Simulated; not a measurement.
# Cr2F4, LDA: a self-consistent calculation at fixed positions

Program: an electronic-structure code (development build), plane waves with its own PAW datasets. The cell is a known structure type with other elements put in, at an estimated volume. It was generated, and needn't be a real material.

## Input

Lengths are in Å, energies in eV and positions fractional. Keys for the starting density, mixing and convergence are left out.

```yaml
crystal:
  lattice:
    - [4.88108211, 0.0, 0.0]
    - [0.0, 4.88108211, 0.0]
    - [0.0, 0.0, 3.20858751]
  atoms:
    - { symbol: Cr, position: [0.0, 0.0, 0.0], spin: 4.0 }
    - { symbol: Cr, position: [0.5, 0.5, 0.5], spin: 4.0 }
    - { symbol: F, position: [0.304, 0.304, 0.0] }
    - { symbol: F, position: [0.696, 0.696, 0.0] }
    - { symbol: F, position: [0.804, 0.196, 0.5] }
    - { symbol: F, position: [0.196, 0.804, 0.5] }
kpoints:
  mp_grid: { grid: [4, 4, 6], shift: [0.5, 0.5, 0.5] }
magnetization:
  spin_polarized: true
scf:
  occupations: { method: fermi_dirac, width: 0.0331 }
hamiltonian:
  pseudopotentials: { kind: paw }
  xc: lda
basis:
  ecutwfc: 420
```

## Result

- Free energy: -9821.7008 eV per cell, -1636.9501 eV per atom (its zero depends on the PAW datasets)
- Energy extrapolated to zero smearing: -9821.6953 eV per cell
- Valence electrons: 56
- k-points at the start of the run: 9
- Spin: collinear
- Total spin moment of the cell: about 8.0 μB

Electrons near each atom are the smooth valence density's integral over a sphere (radii in Å: Cr 1.40, F 0.96). The spheres may overlap, only waves up to 11 Å⁻¹ are summed, and the values aren't ionic charges. The spin moments are the program's own, from other spheres that don't overlap.

| Atom | Electrons | Spin moment, μB |
|---|---|---|
| Cr 1 | 13.26 | 3.22 |
| Cr 2 | 13.26 | 3.22 |
| F 3 | 6.70 | 0.04 |
| F 4 | 6.70 | 0.04 |
| F 5 | 6.70 | 0.04 |
| F 6 | 6.70 | 0.04 |

Long-wave Fourier components of the smooth valence density, as the integral over the cell of the density times exp(-iG·r), in electrons:

| h k l | d, Å | Re | Im |
|---|---|---|---|
| 1 1 0 | 3.451 | 22.7 | 0.00 |
| 1 -1 0 | 3.451 | 22.7 | 0.00 |
| 0 1 1 | 2.681 | 10.6 | 0.00 |
| 0 1 -1 | 2.681 | 10.6 | 0.00 |
| 1 0 1 | 2.681 | 10.6 | 0.00 |
| 1 0 -1 | 2.681 | 10.6 | 0.00 |
| 0 2 0 | 2.441 | 1.44 | 0.00 |
| 2 0 0 | 2.441 | 1.44 | 0.00 |
| 1 1 1 | 2.350 | -16.5 | 0.00 |
| 1 1 -1 | 2.350 | -16.5 | 0.00 |
| 1 -1 1 | 2.350 | 16.5 | 0.00 |
| 1 -1 -1 | 2.350 | 16.5 | 0.00 |
| 1 2 0 | 2.183 | 10.3 | 0.00 |
| 1 -2 0 | 2.183 | -10.3 | 0.00 |

This state isn't known to be the ground state.
